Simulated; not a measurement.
# SCN2H4, r2SCAN50: a self-consistent calculation at fixed positions

Program: an electronic-structure code (development build), plane waves with its own PAW datasets. The system is an isolated atom, molecule or cluster in a periodic box.

## Input

Lengths are in Å, energies in eV and positions fractional. Keys for the starting density, mixing and convergence are left out.

```yaml
crystal:
  lattice:
    - [11.00026, 0.0, 0.0]
    - [0.0, 11.289794, 0.0]
    - [0.0, 0.0, 11.397844]
  atoms:
    - { symbol: S, position: [0.453343216, 0.367514178, 0.478520383] }
    - { symbol: C, position: [0.472997147, 0.489456067, 0.54919446] }
    - { symbol: "N", position: [0.450264188, 0.602024671, 0.495330953] }
    - { symbol: "N", position: [0.55053575, 0.632485822, 0.419725638] }
    - { symbol: H, position: [0.509514221, 0.484793883, 0.635969814] }
    - { symbol: H, position: [0.377187367, 0.601107971, 0.442718226] }
    - { symbol: H, position: [0.546672931, 0.563033026, 0.364030186] }
    - { symbol: H, position: [0.622812633, 0.629581782, 0.464323636] }
kpoints:
  mp_grid: { grid: [1, 1, 1], shift: [0, 0, 0] }
magnetization:
  spin_polarized: false
scf:
  occupations: { method: fermi_dirac }
hamiltonian:
  pseudopotentials: { kind: paw }
  xc: r2scan50
basis:
  ecutwfc: 500
```

## Result

- Free energy: -1987.1861 eV per cell, -248.3983 eV per atom (its zero depends on the PAW datasets)
- Valence electrons: 24
- k-points at the start of the run: 1
- Spin: not polarised

Electrons near each atom are the smooth valence density's integral over a sphere (radii in Å: S 1.32, C 1.06, N 1.02, H 0.66). The spheres may overlap, only waves up to 11 Å⁻¹ are summed, and the values aren't ionic charges.

| Atom | Electrons |
|---|---|
| S 1 | 5.65 |
| C 2 | 4.52 |
| N 3 | 5.59 |
| N 4 | 5.58 |
| H 5 | 0.90 |
| H 6 | 1.00 |
| H 7 | 1.00 |
| H 8 | 1.12 |

Long-wave Fourier components of the smooth valence density, as its integral over the cell times exp(-iG·r), in electrons:

| h k l | d, Å | Re | Im |
|---|---|---|---|
| 0 0 1 | 11.398 | -21.5 | -2.66 |
| 0 1 0 | 11.290 | -17.9 | 3.59 |
| 1 0 0 | 11.000 | -21.7 | -1.99 |
| 0 1 1 | 8.021 | 18.0 | -1.68 |
| 0 1 -1 | 8.021 | 14.0 | -4.43 |
| 1 0 1 | 7.915 | 20.2 | 4.36 |
| 1 0 -1 | 7.915 | 18.6 | -0.19 |
| 1 1 0 | 7.879 | 14.7 | -1.52 |
| 1 -1 0 | 7.879 | 17.8 | 4.82 |
| 1 1 1 | 6.481 | -15.5 | 0.60 |
| 1 1 -1 | 6.481 | -10.8 | 1.36 |
| 1 -1 1 | 6.481 | -14.5 | -6.27 |
| 1 -1 -1 | 6.481 | -17.1 | -2.53 |
| 0 0 2 | 5.699 | 15.4 | 4.23 |

This state isn't known to be the ground state.
